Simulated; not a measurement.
# SnGa3, a composed functional: a self-consistent calculation at fixed positions

Program: an electronic-structure code (development build), plane waves with its own PAW datasets. The cell is a crystal's, with a point defect. It was generated, and needn't be a real material.

## Input

Lengths are in Å, energies in eV and positions fractional. Keys for the starting density, mixing and convergence are left out.

```yaml
crystal:
  lattice:
    - [4.869566, 0.002044, 0.004439]
    - [0.002044, 4.854353, 0.008189]
    - [0.004439, 0.008189, 4.840336]
  atoms:
    - { symbol: Sn, position: [0.954268, 0.50962, 0.460583] }
    - { symbol: Ga, position: [0.461969, 0.015815, 0.483732] }
    - { symbol: Ga, position: [0.479649, 0.464587, 0.988017] }
    - { symbol: Ga, position: [0.02209, 0.999474, 0.039765] }
kpoints:
  mp_grid: { grid: [4, 4, 4], shift: [0.5, 0.0, 0.5] }
magnetization:
  spin_polarized: false
scf:
  occupations: { method: fermi_dirac }
  lower_state_search: "off"
hamiltonian:
  pseudopotentials: { kind: paw }
  xc: { exchange: r2scan, correlation: pbe }
basis:
  ecutwfc: 500
```

## Result

- Free energy: -17404.9287 eV per cell, -4351.2322 eV per atom (its zero depends on the PAW datasets)
- Energy extrapolated to zero smearing: -17404.9032 eV per cell
- Valence electrons: 53
- k-points at the start of the run: 32
- Spin: not polarised

Electrons near each atom are the smooth valence density's integral over a sphere (radii in Å: Sn 1.40, Ga 1.40). The spheres may overlap, only waves up to 11 Å⁻¹ are summed, and the values aren't ionic charges.

| Atom | Electrons |
|---|---|
| Sn 1 | 11.99 |
| Ga 2 | 11.55 |
| Ga 3 | 11.55 |
| Ga 4 | 11.56 |

Long-wave Fourier components of the smooth valence density, as its integral over the cell times exp(-iG·r), in electrons:

| h k l | d, Å | Re | Im |
|---|---|---|---|
| 1 0 0 | 4.870 | -0.14 | -2.42 |
| 0 1 0 | 4.854 | 0.26 | -2.82 |
| 0 0 1 | 4.840 | 0.05 | -5.70 |
| 1 1 0 | 3.439 | 0.30 | -1.37 |
| 1 -1 0 | 3.437 | 1.62 | -8.57 |
| 1 0 1 | 3.436 | 0.84 | -6.95 |
| 0 1 1 | 3.433 | -0.68 | -3.55 |
| 1 0 -1 | 3.430 | 0.54 | 1.52 |
| 0 1 -1 | 3.422 | -1.10 | 0.21 |
| 1 1 1 | 2.808 | 31.2 | 5.88 |
| 1 -1 -1 | 2.804 | 33.2 | 2.25 |
| 1 -1 1 | 2.801 | 30.8 | 4.48 |
| 1 1 -1 | 2.799 | 33.2 | 3.51 |
| 2 0 0 | 2.435 | 28.0 | 7.08 |

This state isn't known to be the ground state.
